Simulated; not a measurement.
# O7As2Mg2, PBE: a self-consistent calculation at fixed positions

Program: an electronic-structure code (development build), plane waves with its own PAW datasets. The cell is strained, with displaced atoms. It was generated, and needn't be a real material.

## Input

Lengths are in Å, energies in eV and positions fractional. Keys for the starting density, mixing and convergence are left out.

```yaml
crystal:
  lattice:
    - [3.267901, 4.128436, -0.015907]
    - [3.28556, -4.142103, -0.042207]
    - [1.177608, -0.01666, -4.56512]
  atoms:
    - { symbol: O, position: [0.400096, 0.040667, 0.317532] }
    - { symbol: O, position: [0.912834, 0.56988, 0.715209] }
    - { symbol: O, position: [0.591171, 0.917215, 0.697484] }
    - { symbol: O, position: [0.063181, 0.372261, 0.279509] }
    - { symbol: As, position: [0.225007, 0.225353, 0.086717] }
    - { symbol: As, position: [0.775205, 0.758289, 0.891323] }
    - { symbol: O, position: [0.41061, 0.4357, 0.713059] }
    - { symbol: O, position: [0.606879, 0.638268, 0.22663] }
    - { symbol: O, position: [0.995208, 0.978664, 0.006245] }
    - { symbol: Mg, position: [0.318043, 0.687383, 0.538411] }
    - { symbol: Mg, position: [0.676781, 0.34636, 0.510909] }
kpoints:
  mp_grid: { grid: [4, 4, 4], shift: [0.5, 0.5, 0.0] }
magnetization:
  spin_polarized: false
scf:
  occupations: { method: fermi_dirac }
  lower_state_search: "off"
hamiltonian:
  pseudopotentials: { kind: paw }
  xc: pbe
basis:
  ecutwfc: 420
```

## Result

- Free energy: -17531.0050 eV per cell, -1593.7277 eV per atom (its zero depends on the PAW datasets)
- Energy extrapolated to zero smearing: -17531.0050 eV per cell
- Valence electrons: 92
- k-points at the start of the run: 32
- Spin: not polarised

Electrons near each atom are the smooth valence density's integral over a sphere (radii in Å: O 0.95, As 1.40, Mg 1.40). The spheres may overlap, only waves up to 11 Å⁻¹ are summed, and the values aren't ionic charges.

| Atom | Electrons |
|---|---|
| O 1 | 5.69 |
| O 2 | 5.92 |
| O 3 | 5.83 |
| O 4 | 5.93 |
| As 5 | 16.31 |
| As 6 | 17.37 |
| O 7 | 5.88 |
| O 8 | 5.93 |
| O 9 | 5.99 |
| Mg 10 | 10.78 |
| Mg 11 | 10.10 |

Long-wave Fourier components of the smooth valence density, as the integral over the cell of the density times exp(-iG·r), in electrons:

| h k l | d, Å | Re | Im |
|---|---|---|---|
| 0 1 0 | 5.033 | -7.38 | 3.51 |
| 1 0 0 | 5.021 | -6.30 | 1.04 |
| 0 0 1 | 4.554 | 2.03 | 3.68 |
| 1 -1 0 | 4.135 | 18.6 | 0.16 |
| 0 1 1 | 3.795 | -4.36 | -4.13 |
| 1 0 1 | 3.772 | 0.71 | -1.51 |
| 1 1 0 | 3.166 | -15.7 | -6.18 |
| 1 0 -1 | 3.079 | 28.5 | 2.20 |
| 0 1 -1 | 3.072 | 27.5 | 4.26 |
| 1 -1 -1 | 3.071 | 30.2 | 0.78 |
| 1 -1 1 | 3.052 | 31.8 | -0.64 |
| 1 1 1 | 2.986 | -34.2 | 2.90 |
| 1 -2 0 | 2.530 | 9.00 | 0.20 |
| 2 -1 0 | 2.525 | 13.7 | 0.46 |

This state isn't known to be the ground state.
